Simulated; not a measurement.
# Ag6F4Li2, r2SCAN: a self-consistent calculation at fixed positions

Program: an electronic-structure code (development build), plane waves with its own PAW datasets. The cell is disordered. It was generated, and needn't be a real material.

## Input

Lengths are in Å, energies in eV and positions fractional. Keys for the starting density, mixing and convergence are left out.

```yaml
crystal:
  lattice:
    - [6.310004, 0.836466, -0.491839]
    - [-0.974104, 5.508316, 0.039897]
    - [-0.054987, 0.498997, 5.304078]
  atoms:
    - { symbol: Ag, position: [0.383939, 0.623536, 0.785208] }
    - { symbol: Ag, position: [0.050723, 0.580956, 0.406364] }
    - { symbol: Ag, position: [0.778719, 0.837445, 0.672004] }
    - { symbol: Ag, position: [0.761419, 0.438041, 0.019901] }
    - { symbol: F, position: [0.239351, 0.87882, 0.027777] }
    - { symbol: F, position: [0.088702, 0.605751, 0.988122] }
    - { symbol: F, position: [0.249245, 0.956287, 0.563055] }
    - { symbol: F, position: [0.57011, 0.130751, 0.218264] }
    - { symbol: Ag, position: [0.987074, 0.067744, 0.27565] }
    - { symbol: Ag, position: [0.075707, 0.206436, 0.782511] }
    - { symbol: Li, position: [0.447655, 0.45684, 0.332649] }
    - { symbol: Li, position: [0.487128, 0.119786, 0.813048] }
kpoints:
  mp_grid: { grid: [3, 3, 4], shift: [0.5, 0.5, 0.0] }
magnetization:
  spin_polarized: false
scf:
  occupations: { method: fermi_dirac }
  lower_state_search: "off"
hamiltonian:
  pseudopotentials: { kind: paw }
  xc: r2scan
basis:
  ecutwfc: 500
```

## Result

- Free energy: -49269.2856 eV per cell, -4105.7738 eV per atom (its zero depends on the PAW datasets)
- Energy extrapolated to zero smearing: -49269.2584 eV per cell
- Valence electrons: 148
- k-points at the start of the run: 19
- Spin: not polarised

Electrons near each atom are the smooth valence density's integral over a sphere (radii in Å: Ag 1.40, F 0.96, Li 1.40). The spheres may overlap, only waves up to 11 Å⁻¹ are summed, and the values aren't ionic charges.

| Atom | Electrons |
|---|---|
| Ag 1 | 18.08 |
| Ag 2 | 18.04 |
| Ag 3 | 17.99 |
| Ag 4 | 18.07 |
| F 5 | 6.72 |
| F 6 | 6.73 |
| F 7 | 6.72 |
| F 8 | 6.66 |
| Ag 9 | 18.00 |
| Ag 10 | 18.04 |
| Li 11 | 2.49 |
| Li 12 | 2.69 |

Long-wave Fourier components of the smooth valence density, as its integral over the cell times exp(-iG·r), in electrons:

| h k l | d, Å | Re | Im |
|---|---|---|---|
| 1 0 0 | 6.362 | 35.3 | -4.27 |
| 0 1 0 | 5.562 | -3.57 | 7.95 |
| 0 0 1 | 5.287 | 7.13 | 14.9 |
| 1 -1 0 | 4.265 | 0.18 | 7.53 |
| 1 0 -1 | 4.215 | -17.5 | 18.2 |
| 1 1 0 | 4.114 | 11.7 | -9.82 |
| 0 1 1 | 4.035 | -27.6 | -16.1 |
| 1 0 1 | 3.932 | -1.99 | -7.31 |
| 0 1 -1 | 3.657 | 0.29 | -7.42 |
| 1 -1 -1 | 3.538 | 12.4 | -30.0 |
| 1 1 1 | 3.290 | 27.2 | -27.1 |
| 1 1 -1 | 3.205 | 4.49 | -11.8 |
| 2 0 0 | 3.181 | 5.67 | -5.49 |
| 1 -1 1 | 3.137 | -32.8 | 10.1 |

This state isn't known to be the ground state.
